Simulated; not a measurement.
# Cl4Be2, BLYP: a self-consistent calculation at fixed positions

Program: an electronic-structure code (development build), plane waves with its own PAW datasets. The cell is a known structure type with other elements put in, then strained and with its atoms displaced. It was generated, and needn't be a real material.

## Input

Lengths are in Å, energies in eV and positions fractional. Keys for the starting density, mixing and convergence are left out.

```yaml
crystal:
  lattice:
    - [-0.034389, -0.027229, 5.551898]
    - [5.511985, 0.016353, -0.03455]
    - [2.788464, 4.880809, -2.818781]
  atoms:
    - { symbol: Cl, position: [0.101212, 0.094614, 0.249381] }
    - { symbol: Cl, position: [0.891847, 0.901606, 0.787614] }
    - { symbol: Cl, position: [0.400681, 0.334341, 0.760761] }
    - { symbol: Cl, position: [0.629742, 0.663681, 0.235332] }
    - { symbol: Be, position: [0.269051, 0.983065, 0.024066] }
    - { symbol: Be, position: [0.722367, 0.003049, 0.000612] }
kpoints:
  mp_grid: { grid: [4, 4, 4], shift: [0.5, 0.5, 0.5] }
magnetization:
  spin_polarized: false
scf:
  occupations: { method: fermi_dirac }
  lower_state_search: "off"
hamiltonian:
  pseudopotentials: { kind: paw }
  xc: blyp
basis:
  ecutwfc: 420
```

## Result

- Free energy: -4532.7135 eV per cell, -755.4522 eV per atom (its zero depends on the PAW datasets)
- Energy extrapolated to zero smearing: -4532.7135 eV per cell
- Valence electrons: 32
- k-points at the start of the run: 32
- Spin: not polarised

Electrons near each atom are the smooth valence density's integral over a sphere (radii in Å: Cl 1.28, Be 1.31). The spheres may overlap, only waves up to 11 Å⁻¹ are summed, and the values aren't ionic charges.

| Atom | Electrons |
|---|---|
| Cl 1 | 6.21 |
| Cl 2 | 6.24 |
| Cl 3 | 6.25 |
| Cl 4 | 6.27 |
| Be 5 | 1.80 |
| Be 6 | 2.26 |

Long-wave Fourier components of the smooth valence density, as its integral over the cell times exp(-iG·r), in electrons:

| h k l | d, Å | Re | Im |
|---|---|---|---|
| 0 0 1 | 4.859 | 4.33 | -0.28 |
| 1 0 -1 | 4.841 | -0.30 | 1.93 |
| 0 1 1 | 4.807 | 5.81 | 0.60 |
| 1 0 0 | 4.799 | 0.22 | 0.97 |
| 0 1 0 | 4.782 | 5.43 | 0.14 |
| 1 -1 -1 | 3.936 | -0.85 | 0.51 |
| 1 1 0 | 3.887 | 1.00 | 0.29 |
| 1 -1 -2 | 3.076 | -14.0 | -0.74 |
| 1 -1 0 | 3.041 | 13.7 | -0.58 |
| 1 1 -1 | 3.039 | 13.8 | 0.38 |
| 1 1 1 | 3.031 | -13.6 | 1.14 |
| 1 0 -2 | 2.810 | 0.15 | -1.40 |
| 0 1 2 | 2.800 | -1.04 | 1.38 |
| 1 0 1 | 2.785 | 0.34 | 0.04 |

This state isn't known to be the ground state.
